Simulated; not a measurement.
# F6KCuCs2, a composed functional: a self-consistent calculation at fixed positions

Program: an electronic-structure code (development build), plane waves with its own PAW datasets. The cell is a known structure type with other elements put in, at an estimated volume. It was generated, and needn't be a real material.

## Input

Lengths are in Å, energies in eV and positions fractional. Keys for the starting density, mixing and convergence are left out.

```yaml
crystal:
  lattice:
    - [0.0, 4.606444, 4.606444]
    - [4.606444, 0.0, 4.606444]
    - [4.606444, 4.606444, 0.0]
  atoms:
    - { symbol: F, position: [0.77, 0.23, 0.23] }
    - { symbol: F, position: [0.23, 0.77, 0.23] }
    - { symbol: F, position: [0.23, 0.77, 0.77] }
    - { symbol: F, position: [0.77, 0.23, 0.77] }
    - { symbol: F, position: [0.23, 0.23, 0.77] }
    - { symbol: F, position: [0.77, 0.77, 0.23] }
    - { symbol: K, position: [0.5, 0.5, 0.5] }
    - { symbol: Cu, position: [0.0, 0.0, 0.0] }
    - { symbol: Cs, position: [0.25, 0.25, 0.25] }
    - { symbol: Cs, position: [0.75, 0.75, 0.75] }
kpoints:
  mp_grid: { grid: [4, 4, 4], shift: [0.0, 0.0, 0.0] }
magnetization:
  spin_polarized: false
scf:
  occupations: { method: gaussian, width: 0.034 }
  lower_state_search: "off"
hamiltonian:
  pseudopotentials: { kind: paw }
  xc:
    exchange: { pbe: { weight: 1.0, kappa: 0.9, mu: 0.2345 } }
    correlation: pbe
basis:
  ecutwfc: 420
```

## Result

- Free energy: -24415.9676 eV per cell, -2441.5968 eV per atom (its zero depends on the PAW datasets)
- Energy extrapolated to zero smearing: -24415.9588 eV per cell
- Valence electrons: 88
- k-points at the start of the run: 8
- Spin: not polarised

Electrons near each atom are the smooth valence density's integral over a sphere (radii in Å: F 0.96, K 1.40, Cu 1.40, Cs 1.40). The spheres may overlap, only waves up to 11 Å⁻¹ are summed, and the values aren't ionic charges.

| Atom | Electrons |
|---|---|
| F 1 | 6.63 |
| F 2 | 6.63 |
| F 3 | 6.63 |
| F 4 | 6.63 |
| F 5 | 6.63 |
| F 6 | 6.63 |
| K 7 | 7.91 |
| Cu 8 | 18.16 |
| Cs 9 | 6.66 |
| Cs 10 | 6.66 |

Long-wave Fourier components of the smooth valence density, as its integral over the cell times exp(-iG·r), in electrons:

| h k l | d, Å | Re | Im |
|---|---|---|---|
| 0 0 1 | 5.319 | 14.7 | 0.00 |
| 0 1 0 | 5.319 | 14.7 | 0.00 |
| 1 0 0 | 5.319 | 14.7 | 0.00 |
| 1 1 1 | 5.319 | 14.7 | 0.00 |
| 0 1 1 | 4.606 | 25.5 | 0.00 |
| 1 0 1 | 4.606 | 25.5 | 0.00 |
| 1 1 0 | 4.606 | 25.5 | 0.00 |
| 0 1 -1 | 3.257 | 16.4 | 0.00 |
| 1 0 -1 | 3.257 | 16.4 | 0.00 |
| 1 1 2 | 3.257 | 16.4 | 0.00 |
| 1 2 1 | 3.257 | 16.4 | 0.00 |
| 1 -1 0 | 3.257 | 16.4 | 0.00 |
| 2 1 1 | 3.257 | 16.4 | 0.00 |
| 0 1 2 | 2.778 | 7.83 | 0.00 |

This state isn't known to be the ground state.
